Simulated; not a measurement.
# As4Ag2Li2, PBEsol: a self-consistent calculation at fixed positions

Program: an electronic-structure code (development build), plane waves with its own PAW datasets. The cell is a known structure type with other elements put in, then strained and with its atoms displaced. It was generated, and needn't be a real material.

## Input

Lengths are in Å, energies in eV and positions fractional. Keys for the starting density, mixing and convergence are left out.

```yaml
crystal:
  lattice:
    - [3.642075, -0.062085, -0.060381]
    - [-0.062697, 3.867997, 0.015351]
    - [-0.158041, 0.039788, 9.117417]
  atoms:
    - { symbol: As, position: [0.282822, 0.269195, 0.200768] }
    - { symbol: As, position: [0.803537, 0.716905, 0.835633] }
    - { symbol: Ag, position: [0.29648, 0.821042, 0.97391] }
    - { symbol: Ag, position: [0.787337, 0.269524, 0.989612] }
    - { symbol: Li, position: [0.300365, 0.225889, 0.756361] }
    - { symbol: Li, position: [0.747177, 0.72716, 0.263237] }
    - { symbol: As, position: [0.237365, 0.733886, 0.504183] }
    - { symbol: As, position: [0.768236, 0.194878, 0.537708] }
kpoints:
  mp_grid: { grid: [5, 5, 2], shift: [0.5, 0.0, 0.5] }
magnetization:
  spin_polarized: false
scf:
  occupations: { method: fermi_dirac, width: 0.1414 }
  lower_state_search: "off"
hamiltonian:
  pseudopotentials: { kind: paw }
  xc: pbesol
basis:
  ecutwfc: 420
```

## Result

- Free energy: -34700.7877 eV per cell, -4337.5985 eV per atom (its zero depends on the PAW datasets)
- Energy extrapolated to zero smearing: -34700.6779 eV per cell
- Valence electrons: 104
- k-points at the start of the run: 25
- Spin: not polarised

Electrons near each atom are the smooth valence density's integral over a sphere (radii in Å: As 1.40, Ag 1.40, Li 1.40). The spheres may overlap, only waves up to 11 Å⁻¹ are summed, and the values aren't ionic charges.

| Atom | Electrons |
|---|---|
| As 1 | 13.98 |
| As 2 | 14.82 |
| Ag 3 | 18.77 |
| Ag 4 | 18.69 |
| Li 5 | 2.97 |
| Li 6 | 2.78 |
| As 7 | 13.96 |
| As 8 | 13.98 |

Long-wave Fourier components of the smooth valence density, as its integral over the cell times exp(-iG·r), in electrons:

| h k l | d, Å | Re | Im |
|---|---|---|---|
| 0 0 1 | 9.113 | 19.3 | 6.50 |
| 0 0 2 | 4.557 | 33.1 | 5.09 |
| 0 1 0 | 3.866 | 3.50 | -0.88 |
| 1 0 0 | 3.639 | 2.09 | -0.11 |
| 0 1 1 | 3.569 | -14.7 | 1.31 |
| 0 1 -1 | 3.550 | 15.0 | -2.00 |
| 1 0 -1 | 3.420 | 14.5 | -2.04 |
| 1 0 1 | 3.341 | -17.5 | 6.88 |
| 0 0 3 | 3.038 | -12.1 | 22.4 |
| 0 1 2 | 2.959 | -12.7 | 2.28 |
| 0 1 -2 | 2.937 | 27.5 | 4.38 |
| 1 0 -2 | 2.891 | 9.64 | 0.30 |
| 1 0 2 | 2.798 | -5.57 | 5.46 |
| 1 -1 0 | 2.695 | -20.0 | -2.82 |

This state isn't known to be the ground state.
